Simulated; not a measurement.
# Ta3PrBi2, r2SCAN: a self-consistent calculation at fixed positions

Program: an electronic-structure code (development build), plane waves with its own PAW datasets. The cell is a known structure type with other elements put in, then strained and with its atoms displaced. It was generated, and needn't be a real material.

## Input

Lengths are in Å, energies in eV and positions fractional. Keys for the starting density, mixing and convergence are left out.

```yaml
crystal:
  lattice:
    - [2.439727, 4.225496, -0.004974]
    - [-2.443606, 4.227735, -0.000816]
    - [-0.006623, -0.005325, 7.784861]
  atoms:
    - { symbol: Ta, position: [0.33901, 0.319244, 0.660196] }
    - { symbol: Ta, position: [0.664075, 0.695721, 0.354006] }
    - { symbol: Ta, position: [0.033163, 0.998501, 0.48509] }
    - { symbol: Pr, position: [0.967745, 0.999526, 0.999745] }
    - { symbol: Bi, position: [0.30864, 0.342991, 0.231116] }
    - { symbol: Bi, position: [0.708684, 0.634419, 0.748215] }
kpoints:
  mp_grid: { grid: [4, 4, 3], shift: [0.0, 0.5, 0.0] }
magnetization:
  spin_polarized: false
scf:
  occupations: { method: fermi_dirac }
  lower_state_search: standard
hamiltonian:
  pseudopotentials: { kind: paw }
  xc: r2scan
basis:
  ecutwfc: 500
```

## Result

- Free energy: -61600.5128 eV per cell, -10266.7521 eV per atom (its zero depends on the PAW datasets)
- Energy extrapolated to zero smearing: -61600.2876 eV per cell
- Valence electrons: 82
- k-points at the start of the run: 24
- Spin: not polarised

Electrons near each atom are the smooth valence density's integral over a sphere (radii in Å: Ta 1.40, Pr 1.40, Bi 1.40). The spheres may overlap, only waves up to 11 Å⁻¹ are summed, and the values aren't ionic charges.

| Atom | Electrons |
|---|---|
| Ta 1 | 10.97 |
| Ta 2 | 11.03 |
| Ta 3 | 10.98 |
| Pr 4 | 10.35 |
| Bi 5 | 12.97 |
| Bi 6 | 13.02 |

Long-wave Fourier components of the smooth valence density, as its integral over the cell times exp(-iG·r), in electrons:

| h k l | d, Å | Re | Im |
|---|---|---|---|
| 0 0 1 | 7.785 | -12.2 | -0.40 |
| 0 1 0 | 4.230 | -2.52 | -0.46 |
| 1 0 0 | 4.227 | 0.81 | 0.24 |
| 1 1 0 | 4.227 | -5.86 | 0.30 |
| 0 0 2 | 3.892 | -9.63 | -0.41 |
| 0 1 1 | 3.718 | -0.89 | -4.45 |
| 1 0 -1 | 3.718 | 10.7 | 1.54 |
| 1 1 -1 | 3.717 | -0.97 | 4.47 |
| 0 1 -1 | 3.716 | 4.85 | 0.79 |
| 1 1 1 | 3.712 | 9.02 | 4.18 |
| 1 0 1 | 3.711 | -3.50 | 1.37 |
| 1 0 -2 | 2.866 | 28.8 | -1.51 |
| 0 1 2 | 2.865 | 9.80 | 4.06 |
| 1 1 -2 | 2.865 | 11.0 | -2.32 |

This state isn't known to be the ground state.
